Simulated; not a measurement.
# Co2CaS2, B3LYP5: a self-consistent calculation at fixed positions

Program: an electronic-structure code (development build), plane waves with its own PAW datasets. The cell is a known structure type with other elements put in, at an estimated volume. It was generated, and needn't be a real material.

## Input

Lengths are in Å, energies in eV and positions fractional. Keys for the starting density, mixing and convergence are left out.

```yaml
crystal:
  lattice:
    - [1.928385, 3.340061, 0.0]
    - [-1.928385, 3.340061, 0.0]
    - [0.0, 0.0, 6.385205]
  atoms:
    - { symbol: Co, position: [0.3333, 0.3334, 0.37649], spin: 3.0 }
    - { symbol: Co, position: [0.6667, 0.6666, 0.62351], spin: -3.0 }
    - { symbol: Ca, position: [0.0, 0.0, 0.0] }
    - { symbol: S, position: [0.3333, 0.3334, 0.7463] }
    - { symbol: S, position: [0.6667, 0.6666, 0.2537] }
kpoints:
  mp_grid: { grid: [5, 5, 3], shift: [0, 0, 0] }
magnetization:
  spin_polarized: true
scf:
  occupations: { method: fermi_dirac }
hamiltonian:
  pseudopotentials: { kind: paw }
  xc: b3lyp5
basis:
  ecutwfc: 420
```

## Result

- Free energy: -13893.8157 eV per cell, -2778.7631 eV per atom (its zero depends on the PAW datasets)
- Energy extrapolated to zero smearing: -13893.8157 eV per cell
- Valence electrons: 56
- k-points at the start of the run: 24
- Spin: collinear
- Total spin moment of the cell: about 0.0 μB

Electrons near each atom are the smooth valence density's integral over a sphere (radii in Å: Co 1.39, Ca 1.40, S 1.32). The spheres may overlap, only waves up to 11 Å⁻¹ are summed, and the values aren't ionic charges. The spin moments are the program's own, from other spheres that don't overlap.

| Atom | Electrons | Spin moment, μB |
|---|---|---|
| Co 1 | 16.65 | 1.78 |
| Co 2 | 16.65 | -1.78 |
| Ca 3 | 8.57 | 0.00 |
| S 4 | 5.65 | -0.02 |
| S 5 | 5.65 | 0.02 |

Long-wave Fourier components of the smooth valence density, as its integral over the cell times exp(-iG·r), in electrons:

| h k l | d, Å | Re | Im |
|---|---|---|---|
| 0 0 1 | 6.385 | -14.2 | 0.00 |
| 1 1 0 | 3.340 | -10.3 | 0.00 |
| 1 0 0 | 3.340 | -10.3 | 0.00 |
| 0 1 0 | 3.340 | -10.4 | 0.00 |
| 0 0 2 | 3.193 | 0.36 | 0.00 |
| 1 1 1 | 2.960 | 25.3 | 0.00 |
| 1 1 -1 | 2.960 | 3.82 | 0.00 |
| 1 0 1 | 2.960 | 3.82 | 0.00 |
| 1 0 -1 | 2.960 | 25.3 | 0.00 |
| 0 1 1 | 2.960 | 3.83 | 0.00 |
| 0 1 -1 | 2.960 | 25.3 | 0.00 |
| 1 0 2 | 2.308 | 24.2 | 0.00 |
| 1 0 -2 | 2.308 | -13.0 | 0.00 |
| 1 1 2 | 2.308 | -13.0 | 0.00 |

This state isn't known to be the ground state. A hybrid can settle in a wrong state on a partly filled d or f shell, so these values are doubtful.
